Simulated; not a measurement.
# NdB6, PBE +U: a self-consistent calculation at fixed positions

Program: an electronic-structure code (development build), plane waves with its own PAW datasets. The cell matches entry 2311004 of the Crystallography Open Database, at 1.025 times its volume per atom.

## Input

Lengths are in Å, energies in eV and positions fractional. Keys for the starting density, mixing and convergence are left out.

```yaml
crystal:
  lattice:
    - [4.16225916, 0.0, 0.0]
    - [0.0, 4.16225916, 0.0]
    - [0.0, 0.0, 4.16225916]
  atoms:
    - { symbol: Nd, position: [0.0, 0.0, 0.0], spin: 3.0 }
    - { symbol: B, position: [0.207, 0.5, 0.5] }
    - { symbol: B, position: [0.5, 0.207, 0.5] }
    - { symbol: B, position: [0.793, 0.5, 0.5] }
    - { symbol: B, position: [0.5, 0.793, 0.5] }
    - { symbol: B, position: [0.5, 0.5, 0.207] }
    - { symbol: B, position: [0.5, 0.5, 0.793] }
kpoints:
  mp_grid: { grid: [4, 4, 4], shift: [0.5, 0.5, 0.5] }
magnetization:
  spin_polarized: true
scf:
  occupations: { method: fermi_dirac }
hamiltonian:
  pseudopotentials: { kind: paw }
  xc: pbe
  hubbard:
    projectors: all-electron-ortho-atomic
    sites: [{ species: Nd, l: f, u_eff: 2.98 }]
basis:
  ecutwfc: 420
```

## Result

- Free energy: -8269.4459 eV per cell, -1181.3494 eV per atom (its zero depends on the PAW datasets)
- Energy extrapolated to zero smearing: -8269.4147 eV per cell
- Valence electrons: 32
- k-points at the start of the run: 32 (the crystal's symmetry wasn't imposed)
- Spin: collinear
- Total spin moment of the cell: about 3.3 μB

Electrons near each atom are the smooth valence density's integral over a sphere (radii in Å: Nd 1.40, B 1.15). The spheres may overlap, only waves up to 11 Å⁻¹ are summed, and the values aren't ionic charges. The spin moments are the program's own, from other spheres that don't overlap.

| Atom | Electrons | Spin moment, μB |
|---|---|---|
| Nd 1 | 11.45 | 3.25 |
| B 2 | 3.63 | 0.00 |
| B 3 | 3.63 | 0.00 |
| B 4 | 3.63 | 0.00 |
| B 5 | 3.63 | 0.00 |
| B 6 | 3.63 | 0.00 |
| B 7 | 3.63 | 0.00 |

Eigenvalues of the Hubbard occupation matrices (spin up; spin down):

- Nd 1 4f: 0.01 0.01 0.02 0.30 0.99 0.99 0.99; 0.00 0.01 0.01 0.01 0.01 0.01 0.01

Long-wave Fourier components of the smooth valence density, as its integral over the cell times exp(-iG·r), in electrons:

| h k l | d, Å | Re | Im |
|---|---|---|---|
| 0 0 1 | 4.162 | 1.92 | 0.00 |
| 0 1 0 | 4.162 | 1.92 | 0.00 |
| 1 0 0 | 4.162 | 1.92 | 0.00 |
| 0 1 1 | 2.943 | 7.67 | 0.00 |
| 0 1 -1 | 2.943 | 7.67 | 0.00 |
| 1 0 1 | 2.943 | 7.67 | 0.00 |
| 1 0 -1 | 2.943 | 7.67 | 0.00 |
| 1 1 0 | 2.943 | 7.67 | 0.00 |
| 1 -1 0 | 2.943 | 7.67 | 0.00 |
| 1 1 1 | 2.403 | 6.29 | 0.00 |
| 1 1 -1 | 2.403 | 6.29 | 0.00 |
| 1 -1 1 | 2.403 | 6.29 | 0.00 |
| 1 -1 -1 | 2.403 | 6.29 | 0.00 |
| 0 0 2 | 2.081 | 4.97 | 0.00 |

This state isn't known to be the ground state. An open f shell has many self-consistent states, and a run often ends in a higher one.
